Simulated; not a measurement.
# Hf8RbScS2, a composed functional: a self-consistent calculation at fixed positions

Program: an electronic-structure code (development build), plane waves with its own PAW datasets. The cell is a stack of two films. It was generated, and needn't be a real material.

## Input

Lengths are in Å, energies in eV and positions fractional. Keys for the starting density, mixing and convergence are left out.

```yaml
crystal:
  lattice:
    - [3.561072, 0.018861, -0.022094]
    - [1.796869, 3.103859, -0.023156]
    - [-0.167947, -0.106289, 27.009751]
  atoms:
    - { symbol: Hf, position: [0.972236, 0.584992, 0.038629] }
    - { symbol: Hf, position: [0.32363, 0.907549, 0.114046] }
    - { symbol: Hf, position: [0.694703, 0.200323, 0.189823] }
    - { symbol: Hf, position: [0.036698, 0.561912, 0.275453] }
    - { symbol: Hf, position: [0.366322, 0.910096, 0.354756] }
    - { symbol: Hf, position: [0.698052, 0.151, 0.42903] }
    - { symbol: Hf, position: [0.054569, 0.550187, 0.50859] }
    - { symbol: Hf, position: [0.300018, 0.930748, 0.588477] }
    - { symbol: Rb, position: [0.337107, 0.636255, 0.932071] }
    - { symbol: Sc, position: [0.963503, 0.325249, 0.753991] }
    - { symbol: S, position: [0.616981, 0.903555, 0.817794] }
    - { symbol: S, position: [0.304127, 0.574256, 0.690135] }
kpoints:
  mp_grid: { grid: [6, 6, 1], shift: [0.0, 0.5, 0.5] }
magnetization:
  spin_polarized: false
scf:
  occupations: { method: fermi_dirac, width: 0.0117 }
  lower_state_search: "off"
hamiltonian:
  pseudopotentials: { kind: paw }
  xc: { exchange: r2scan, correlation: pbesol }
basis:
  ecutwfc: 500
```

## Result

- Free energy: -133204.9124 eV per cell, -11100.4094 eV per atom (its zero depends on the PAW datasets)
- Energy extrapolated to zero smearing: -133204.9094 eV per cell
- Valence electrons: 240
- k-points at the start of the run: 18
- Spin: not polarised

Electrons near each atom are the smooth valence density's integral over a sphere (radii in Å: Hf 1.40, Rb 1.40, Sc 1.40, S 1.32). The spheres may overlap, only waves up to 11 Å⁻¹ are summed, and the values aren't ionic charges.

| Atom | Electrons |
|---|---|
| Hf 1 | 23.88 |
| Hf 2 | 24.13 |
| Hf 3 | 23.98 |
| Hf 4 | 23.91 |
| Hf 5 | 24.11 |
| Hf 6 | 24.11 |
| Hf 7 | 24.00 |
| Hf 8 | 23.74 |
| Rb 9 | 7.52 |
| Sc 10 | 9.43 |
| S 11 | 5.35 |
| S 12 | 5.36 |

Long-wave Fourier components of the smooth valence density, as its integral over the cell times exp(-iG·r), in electrons:

| h k l | d, Å | Re | Im |
|---|---|---|---|
| 0 0 1 | 27.008 | -28.2 | -63.8 |
| 0 0 2 | 13.504 | 16.4 | -20.2 |
| 0 0 3 | 9.002 | -9.89 | -16.4 |
| 0 0 4 | 6.752 | 2.27 | -22.5 |
| 0 0 5 | 5.402 | 6.25 | 8.81 |
| 0 0 6 | 4.501 | -16.2 | -5.75 |
| 0 0 7 | 3.858 | 3.03 | -17.4 |
| 0 0 8 | 3.376 | -3.72 | -6.24 |
| 1 1 0 | 3.100 | -17.4 | -3.25 |
| 0 1 0 | 3.094 | 7.30 | 17.1 |
| 1 1 -1 | 3.085 | -15.3 | -4.77 |
| 0 1 -1 | 3.077 | -13.1 | 15.2 |
| 1 1 1 | 3.075 | 14.5 | -1.64 |
| 1 0 0 | 3.072 | 15.3 | -22.3 |

This state isn't known to be the ground state.
